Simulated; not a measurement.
# HfCo3B2, r2SCAN: a self-consistent calculation at fixed positions

Program: an electronic-structure code (development build), plane waves with its own PAW datasets. The cell is a known structure type with other elements put in, at an estimated volume. It was generated, and needn't be a real material.

## Input

Lengths are in Å, energies in eV and positions fractional. Keys for the starting density, mixing and convergence are left out.

```yaml
crystal:
  lattice:
    - [2.497059, 4.325031, 0.0]
    - [-2.497059, 4.325031, 0.0]
    - [0.0, 0.0, 3.125046]
  atoms:
    - { symbol: Hf, position: [0.0, 0.0, 0.0] }
    - { symbol: Co, position: [0.5, 0.5, 0.5] }
    - { symbol: Co, position: [0.5, 0.0, 0.5] }
    - { symbol: Co, position: [0.0, 0.5, 0.5] }
    - { symbol: B, position: [0.3333, 0.3334, 0.0] }
    - { symbol: B, position: [0.6666, 0.6667, 0.0] }
kpoints:
  mp_grid: { grid: [4, 4, 6], shift: [0.0, 0.0, 0.0] }
magnetization:
  spin_polarized: false
scf:
  occupations: { method: cold, width: 0.015 }
  lower_state_search: "off"
hamiltonian:
  pseudopotentials: { kind: paw }
  xc: r2scan
basis:
  ecutwfc: 500
```

## Result

- Free energy: -31443.1501 eV per cell, -5240.5250 eV per atom (its zero depends on the PAW datasets)
- Energy extrapolated to zero smearing: -31443.1501 eV per cell
- Valence electrons: 83
- k-points at the start of the run: 28
- Spin: not polarised

Electrons near each atom are the smooth valence density's integral over a sphere (radii in Å: Hf 1.40, Co 1.39, B 1.15). The spheres may overlap, only waves up to 11 Å⁻¹ are summed, and the values aren't ionic charges.

| Atom | Electrons |
|---|---|
| Hf 1 | 23.70 |
| Co 2 | 17.28 |
| Co 3 | 17.27 |
| Co 4 | 17.27 |
| B 5 | 2.85 |
| B 6 | 2.85 |

Long-wave Fourier components of the smooth valence density, as its integral over the cell times exp(-iG·r), in electrons:

| h k l | d, Å | Re | Im |
|---|---|---|---|
| 0 1 0 | 4.325 | 4.29 | 0.00 |
| 1 0 0 | 4.325 | 4.29 | 0.00 |
| 1 1 0 | 4.325 | 4.29 | 0.00 |
| 0 0 1 | 3.125 | -18.1 | 0.00 |
| 0 1 1 | 2.533 | 25.7 | 0.00 |
| 0 1 -1 | 2.533 | 25.7 | 0.00 |
| 1 0 1 | 2.533 | 25.7 | 0.00 |
| 1 0 -1 | 2.533 | 25.7 | 0.00 |
| 1 1 1 | 2.533 | 25.7 | 0.00 |
| 1 1 -1 | 2.533 | 25.7 | 0.00 |
| 1 -1 0 | 2.497 | 5.57 | 0.00 |
| 1 2 0 | 2.497 | 5.57 | 0.00 |
| 2 1 0 | 2.497 | 5.57 | 0.00 |
| 0 2 0 | 2.163 | 43.1 | 0.00 |

This state isn't known to be the ground state.
